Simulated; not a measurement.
# KNdS2, PBE +U with spin-orbit coupling: a self-consistent calculation at fixed positions

Program: an electronic-structure code (development build), plane waves with its own PAW datasets. The cell matches entry 2020009 of the Crystallography Open Database, at 1.004 times its volume per atom.

## Input

Lengths are in Å, energies in eV and positions fractional. Keys for the starting density, mixing and convergence are left out.

```yaml
crystal:
  lattice:
    - [4.167919, 0.0, 0.0]
    - [-2.08396, 1.203176, 7.309198]
    - [2.08396, -3.609527, 0.0]
  atoms:
    - { symbol: K, position: [0.0, 0.0, 0.0] }
    - { symbol: Nd, position: [0.5, 0.5, 0.5], spin: 3, spin_axis: [0.5, -0.86603, 0.0] }
    - { symbol: S, position: [0.23595, 0.70785, 0.23595] }
    - { symbol: S, position: [0.76405, 0.29215, 0.76405] }
kpoints:
  mp_grid: { grid: [5, 3, 5], shift: [0.0, 0.0, 0.0] }
magnetization:
  noncollinear: true
  spin_orbit: true
scf:
  occupations: { method: fermi_dirac }
hamiltonian:
  pseudopotentials: { kind: paw_fr }
  xc: pbe
  hubbard:
    sites: [{ species: Nd, l: f, u_eff: 2.04 }]
    projectors: all-electron-ortho-atomic
basis:
  ecutwfc: 420
```

## Result

- Free energy: -10687.1771 eV per cell, -2671.7943 eV per atom (its zero depends on the PAW datasets)
- Energy extrapolated to zero smearing: -10687.1770 eV per cell
- Valence electrons: 35
- k-points at the start of the run: 38
- Spin: spinor wavefunctions
- Total spin moment of the cell: about (1.5, -2.5, 0.0) μB

Electrons near each atom are the smooth valence density's integral over a sphere (radii in Å: K 1.40, Nd 1.40, S 1.32). The spheres may overlap, only waves up to 11 Å⁻¹ are summed, and the values aren't ionic charges. The spin moments are the program's own, under a smooth weight round each atom that overlaps its neighbours', so an atom can show some of a neighbour's spin and they needn't add up to the total.

| Atom | Electrons | Spin moment (x, y, z), μB |
|---|---|---|
| K 1 | 7.85 | 0.00, 0.00, 0.00 |
| Nd 2 | 11.44 | 1.39, -2.35, -0.01 |
| S 3 | 5.37 | -0.01, 0.03, 0.00 |
| S 4 | 5.37 | -0.01, 0.03, 0.00 |

Eigenvalues of the Hubbard occupation matrices (spin and orbital together):

- Nd 2 4f: 0.00 0.00 0.01 0.01 0.01 0.03 0.03 0.03 0.05 0.05 0.07 0.99 0.99 0.99

Long-wave Fourier components of the smooth valence density, as its integral over the cell times exp(-iG·r), in electrons:

| h k l | d, Å | Re | Im |
|---|---|---|---|
| 0 1 0 | 7.309 | -6.84 | 0.00 |
| 0 2 0 | 3.655 | 7.76 | 0.00 |
| 0 0 1 | 3.562 | -1.40 | 0.00 |
| 1 -1 1 | 3.562 | -1.40 | 0.00 |
| 1 0 0 | 3.562 | -1.40 | 0.00 |
| 0 1 -1 | 3.429 | 6.69 | 0.00 |
| 1 0 1 | 3.429 | 6.69 | 0.00 |
| 1 -1 0 | 3.429 | 6.69 | 0.00 |
| 0 1 1 | 3.015 | 16.8 | 0.00 |
| 1 -2 1 | 3.015 | 16.8 | 0.00 |
| 1 1 0 | 3.015 | 16.8 | 0.00 |
| 0 2 -1 | 2.787 | 0.78 | 0.00 |
| 1 1 1 | 2.787 | 0.78 | 0.00 |
| 1 -2 0 | 2.787 | 0.78 | 0.00 |

This state isn't known to be the ground state. An open f shell has many self-consistent states, and a run often ends in a higher one.
